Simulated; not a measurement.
# S2KCr2, LDA +U with spin-orbit coupling: a self-consistent calculation at fixed positions

Program: an electronic-structure code (development build), plane waves with its own PAW datasets. The cell is a known structure type with other elements put in, at an estimated volume. It was generated, and needn't be a real material.

## Input

Lengths are in Å, energies in eV and positions fractional. Keys for the starting density, mixing and convergence are left out.

```yaml
crystal:
  lattice:
    - [0.0, 3.829212, 0.0]
    - [3.829212, 0.0, 0.0]
    - [1.914606, 1.914606, -6.479156]
  atoms:
    - { symbol: S, position: [0.36, 0.36, 0.28] }
    - { symbol: S, position: [0.64, 0.64, 0.72] }
    - { symbol: K, position: [0.0, 0.0, 0.0] }
    - { symbol: Cr, position: [0.75, 0.25, 0.5], spin: 3, spin_axis: [-0.50533, -0.8503, -0.14708] }
    - { symbol: Cr, position: [0.25, 0.75, 0.5], spin: 3, spin_axis: [-0.50533, -0.8503, -0.14708] }
kpoints:
  mp_grid: { grid: [5, 5, 3], shift: [0.5, 0.5, 0.0] }
magnetization:
  noncollinear: true
  spin_orbit: true
scf:
  occupations: { method: cold, width: 0.1121 }
hamiltonian:
  pseudopotentials: { kind: paw_fr }
  xc: lda
  hubbard:
    projectors: all-electron-ortho-atomic
    sites: [{ species: Cr, l: d, u_eff: 5.64 }]
basis:
  ecutwfc: 420
```

## Result

- Free energy: -9878.6885 eV per cell, -1975.7377 eV per atom (its zero depends on the PAW datasets)
- Energy extrapolated to zero smearing: -9878.6892 eV per cell
- Valence electrons: 49
- k-points at the start of the run: 75 (the crystal's symmetry wasn't imposed)
- Spin: spinor wavefunctions
- Total spin moment of the cell: about (0.6, 0.3, -3.7) μB

Electrons near each atom are the smooth valence density's integral over a sphere (radii in Å: S 1.32, K 1.40, Cr 1.40). The spheres may overlap, only waves up to 11 Å⁻¹ are summed, and the values aren't ionic charges. The spin moments are the program's own, under a smooth weight round each atom that overlaps its neighbours', so an atom can show some of a neighbour's spin and they needn't add up to the total.

| Atom | Electrons | Spin moment (x, y, z), μB |
|---|---|---|
| S 1 | 5.53 | -0.01, 0.00, 0.04 |
| S 2 | 5.53 | -0.01, 0.00, 0.04 |
| K 3 | 7.86 | 0.00, 0.00, -0.01 |
| Cr 4 | 13.57 | -1.29, -2.48, -2.11 |
| Cr 5 | 13.57 | 1.82, 2.75, -1.18 |

Eigenvalues of the Hubbard occupation matrices (spin and orbital together):

- Cr 4 3d: 0.05 0.08 0.08 0.08 0.09 0.89 0.89 0.94 0.96 0.97
- Cr 5 3d: 0.05 0.08 0.08 0.08 0.09 0.89 0.89 0.94 0.96 0.97

Long-wave Fourier components of the smooth valence density, as its integral over the cell times exp(-iG·r), in electrons:

| h k l | d, Å | Re | Im |
|---|---|---|---|
| 0 0 1 | 6.479 | -19.5 | 0.00 |
| 0 1 0 | 3.672 | 1.39 | 0.00 |
| 0 1 1 | 3.672 | 1.39 | 0.00 |
| 1 0 0 | 3.672 | 1.39 | 0.00 |
| 1 0 1 | 3.672 | 1.39 | 0.00 |
| 0 0 2 | 3.240 | 19.6 | 0.00 |
| 0 1 2 | 2.865 | 9.08 | 0.00 |
| 0 1 -1 | 2.865 | 9.08 | 0.00 |
| 1 0 2 | 2.865 | 9.08 | 0.00 |
| 1 0 -1 | 2.865 | 9.08 | 0.00 |
| 1 1 1 | 2.708 | -8.70 | 0.00 |
| 1 -1 0 | 2.708 | -8.70 | 0.00 |
| 1 1 0 | 2.498 | 20.0 | 0.00 |
| 1 1 2 | 2.498 | 20.0 | 0.00 |

This state isn't known to be the ground state.
